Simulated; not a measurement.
# Ca2Al4, a composed functional: a self-consistent calculation at fixed positions

Program: an electronic-structure code (development build), plane waves with its own PAW datasets. The cell is disordered. It was generated, and needn't be a real material.

## Input

Lengths are in Å, energies in eV and positions fractional. Keys for the starting density, mixing and convergence are left out.

```yaml
crystal:
  lattice:
    - [6.121455, -0.369934, 0.070414]
    - [0.505544, 6.330058, -0.547597]
    - [0.639779, -0.445597, 3.396531]
  atoms:
    - { symbol: Ca, position: [0.147037, 0.531433, 0.837966] }
    - { symbol: Ca, position: [0.588151, 0.717046, 0.112902] }
    - { symbol: Al, position: [0.79728, 0.245907, 0.73] }
    - { symbol: Al, position: [0.196443, 0.003856, 0.988444] }
    - { symbol: Al, position: [0.937092, 0.85361, 0.530796] }
    - { symbol: Al, position: [0.452268, 0.165979, 0.443373] }
kpoints:
  mp_grid: { grid: [3, 3, 5], shift: [0.0, 0.0, 0.0] }
magnetization:
  spin_polarized: false
scf:
  occupations: { method: fermi_dirac, width: 0.0221 }
  lower_state_search: "off"
hamiltonian:
  pseudopotentials: { kind: paw }
  xc: { exchange: b88, correlation: lyp }
basis:
  ecutwfc: 420
```

## Result

- Free energy: -5806.3178 eV per cell, -967.7196 eV per atom (its zero depends on the PAW datasets)
- Energy extrapolated to zero smearing: -5806.3136 eV per cell
- Valence electrons: 32
- k-points at the start of the run: 23
- Spin: not polarised

Electrons near each atom are the smooth valence density's integral over a sphere (radii in Å: Ca 1.40, Al 1.40). The spheres may overlap, only waves up to 11 Å⁻¹ are summed, and the values aren't ionic charges.

| Atom | Electrons |
|---|---|
| Ca 1 | 8.65 |
| Ca 2 | 8.60 |
| Al 3 | 2.04 |
| Al 4 | 2.23 |
| Al 5 | 2.30 |
| Al 6 | 2.16 |

Long-wave Fourier components of the smooth valence density, as the integral over the cell of the density times exp(-iG·r), in electrons:

| h k l | d, Å | Re | Im |
|---|---|---|---|
| 0 1 0 | 6.239 | -5.44 | 7.62 |
| 1 0 0 | 5.995 | -0.78 | -2.04 |
| 1 1 0 | 4.459 | -4.58 | 0.34 |
| 1 -1 0 | 4.198 | -0.40 | 6.87 |
| 0 0 1 | 3.341 | 6.98 | 2.00 |
| 0 1 -1 | 3.233 | -7.26 | 9.33 |
| 1 0 1 | 3.220 | 3.57 | 5.95 |
| 0 2 0 | 3.119 | -0.46 | -4.42 |
| 1 -1 1 | 3.075 | -0.23 | -1.20 |
| 2 0 0 | 2.998 | 0.86 | -9.72 |
| 1 2 0 | 2.838 | 6.47 | -5.90 |
| 2 1 0 | 2.768 | 6.68 | 8.19 |
| 0 1 1 | 2.723 | -0.83 | 0.78 |
| 1 -2 0 | 2.701 | 7.48 | -7.63 |

This state isn't known to be the ground state.
